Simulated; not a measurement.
# SrF6Cr, PBE +U: a self-consistent calculation at fixed positions

Program: an electronic-structure code (development build), plane waves with its own PAW datasets. The cell is strained, with displaced atoms. It was generated, and needn't be a real material.

## Input

Lengths are in Å, energies in eV and positions fractional. Keys for the starting density, mixing and convergence are left out.

```yaml
crystal:
  lattice:
    - [3.697193, 2.065063, 2.191342]
    - [-3.828205, 2.117481, 2.34788]
    - [-0.02011, -4.172769, 2.260843]
  atoms:
    - { symbol: Sr, position: [0.508645, 0.523089, 0.522241] }
    - { symbol: F, position: [0.261695, 0.879223, 0.258169] }
    - { symbol: F, position: [0.26145, 0.254009, 0.898232] }
    - { symbol: F, position: [0.878804, 0.264862, 0.27034] }
    - { symbol: F, position: [0.738626, 0.121623, 0.738916] }
    - { symbol: F, position: [0.113528, 0.722898, 0.736474] }
    - { symbol: F, position: [0.762123, 0.760382, 0.115614] }
    - { symbol: Cr, position: [0.014659, 0.998132, 0.976098] }
kpoints:
  mp_grid: { grid: [4, 4, 4], shift: [0.5, 0.0, 0.0] }
magnetization:
  spin_polarized: true
scf:
  occupations: { method: fermi_dirac }
hamiltonian:
  pseudopotentials: { kind: paw }
  xc: pbe
  hubbard: { projectors: atomic, sites: [{ species: Cr, l: d, u_eff: 3.0 }] }
basis:
  ecutwfc: 420
```

## Result

- Free energy: -11775.5213 eV per cell, -1471.9402 eV per atom (its zero depends on the PAW datasets)
- Energy extrapolated to zero smearing: -11775.5130 eV per cell
- Valence electrons: 66
- k-points at the start of the run: 32
- Spin: collinear
- Total spin moment of the cell: about 2.0 μB

Electrons near each atom are the smooth valence density's integral over a sphere (radii in Å: Sr 1.40, F 0.96, Cr 1.40). The spheres may overlap, only waves up to 11 Å⁻¹ are summed, and the values aren't ionic charges. The spin moments are the program's own, from other spheres that don't overlap.

| Atom | Electrons | Spin moment, μB |
|---|---|---|
| Sr 1 | 7.89 | 0.00 |
| F 2 | 6.70 | -0.01 |
| F 3 | 6.78 | 0.00 |
| F 4 | 6.67 | -0.02 |
| F 5 | 6.71 | 0.00 |
| F 6 | 6.73 | 0.01 |
| F 7 | 6.73 | -0.01 |
| Cr 8 | 15.33 | 1.53 |

Eigenvalues of the Hubbard occupation matrices (spin up; spin down):

- Cr 8 3d: 0.47 0.50 0.54 0.97 0.98; 0.23 0.27 0.33 0.43 0.48

Long-wave Fourier components of the smooth valence density, as its integral over the cell times exp(-iG·r), in electrons:

| h k l | d, Å | Re | Im |
|---|---|---|---|
| 0 1 0 | 4.785 | 12.5 | 1.02 |
| 0 0 1 | 4.600 | 12.2 | 2.08 |
| 1 0 0 | 4.582 | 13.1 | -0.35 |
| 1 -1 0 | 3.760 | 9.69 | -0.74 |
| 0 1 -1 | 3.673 | 11.5 | -0.56 |
| 1 0 -1 | 3.629 | 10.9 | -2.18 |
| 0 1 1 | 3.047 | 17.0 | -0.58 |
| 1 1 0 | 2.990 | 15.9 | -0.03 |
| 1 0 1 | 2.964 | 15.9 | -1.22 |
| 1 -1 -1 | 2.938 | 14.2 | -3.34 |
| 1 -1 1 | 2.885 | 13.9 | -0.29 |
| 1 1 -1 | 2.847 | 11.7 | -0.55 |
| 0 2 0 | 2.393 | -6.97 | -0.65 |
| 1 -2 0 | 2.349 | -9.53 | -1.43 |

This state isn't known to be the ground state.
